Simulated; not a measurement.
# CrGa7P8, PBEsol: a self-consistent calculation at fixed positions

Program: an electronic-structure code (development build), plane waves with its own PAW datasets. The cell is a crystal's, with a point defect. It was generated, and needn't be a real material.

## Input

Lengths are in Å, energies in eV and positions fractional. Keys for the starting density, mixing and convergence are left out.

```yaml
crystal:
  lattice:
    - [0.0, 5.45242134, 5.45242134]
    - [5.45242134, 0.0, 5.45242134]
    - [5.45242134, 5.45242134, 0.0]
  atoms:
    - { symbol: Cr, position: [0.0, 0.0, 0.0], spin: 3.0 }
    - { symbol: Ga, position: [0.0, 0.0, 0.5] }
    - { symbol: Ga, position: [0.0, 0.5, 0.0] }
    - { symbol: Ga, position: [0.0, 0.5, 0.5] }
    - { symbol: Ga, position: [0.5, 0.0, 0.0] }
    - { symbol: Ga, position: [0.5, 0.0, 0.5] }
    - { symbol: Ga, position: [0.5, 0.5, 0.0] }
    - { symbol: Ga, position: [0.5, 0.5, 0.5] }
    - { symbol: P, position: [0.132145157, 0.132145157, 0.132145157] }
    - { symbol: P, position: [0.132145157, 0.132145157, 0.603564528] }
    - { symbol: P, position: [0.132145157, 0.603564528, 0.132145157] }
    - { symbol: P, position: [0.125, 0.625, 0.625] }
    - { symbol: P, position: [0.603564528, 0.132145157, 0.132145157] }
    - { symbol: P, position: [0.625, 0.125, 0.625] }
    - { symbol: P, position: [0.625, 0.625, 0.125] }
    - { symbol: P, position: [0.625, 0.625, 0.625] }
kpoints:
  mp_grid: { grid: [3, 3, 3], shift: [0.0, 0.0, 0.0] }
magnetization:
  spin_polarized: true
scf:
  occupations: { method: fermi_dirac }
hamiltonian:
  pseudopotentials: { kind: paw }
  xc: pbesol
basis:
  ecutwfc: 420
```

## Result

- Free energy: -35476.0109 eV per cell, -2217.2507 eV per atom (its zero depends on the PAW datasets)
- Energy extrapolated to zero smearing: -35475.9679 eV per cell
- Valence electrons: 145
- k-points at the start of the run: 4
- Spin: collinear
- Total spin moment of the cell: about 3.0 μB

Electrons near each atom are the smooth valence density's integral over a sphere (radii in Å: Cr 1.40, Ga 1.40, P 1.39). The spheres may overlap, only waves up to 11 Å⁻¹ are summed, and the values aren't ionic charges. The spin moments are the program's own, from other spheres that don't overlap.

| Atom | Electrons | Spin moment, μB |
|---|---|---|
| Cr 1 | 13.12 | 2.92 |
| Ga 2 | 12.41 | 0.01 |
| Ga 3 | 12.41 | 0.01 |
| Ga 4 | 12.41 | 0.01 |
| Ga 5 | 12.41 | 0.01 |
| Ga 6 | 12.41 | 0.01 |
| Ga 7 | 12.41 | 0.01 |
| Ga 8 | 12.34 | 0.00 |
| P 9 | 4.68 | -0.08 |
| P 10 | 4.68 | -0.08 |
| P 11 | 4.68 | -0.08 |
| P 12 | 4.64 | 0.00 |
| P 13 | 4.68 | -0.08 |
| P 14 | 4.64 | 0.00 |
| P 15 | 4.64 | 0.00 |
| P 16 | 4.64 | 0.00 |

Long-wave Fourier components of the smooth valence density, as its integral over the cell times exp(-iG·r), in electrons:

| h k l | d, Å | Re | Im |
|---|---|---|---|
| 0 0 1 | 6.296 | 0.11 | -0.80 |
| 0 1 0 | 6.296 | 0.11 | -0.80 |
| 1 0 0 | 6.296 | 0.11 | -0.80 |
| 1 1 1 | 6.296 | 0.11 | 0.80 |
| 0 1 1 | 5.452 | -0.56 | 0.00 |
| 1 0 1 | 5.452 | -0.56 | 0.00 |
| 1 1 0 | 5.452 | -0.56 | 0.00 |
| 0 1 -1 | 3.855 | 0.64 | 0.00 |
| 1 0 -1 | 3.855 | 0.64 | 0.00 |
| 1 1 2 | 3.855 | 0.64 | 0.00 |
| 1 -1 0 | 3.855 | 0.64 | 0.00 |
| 1 2 1 | 3.855 | 0.64 | 0.00 |
| 2 1 1 | 3.855 | 0.64 | 0.00 |
| 0 1 2 | 3.288 | 0.30 | 0.20 |

This state isn't known to be the ground state.
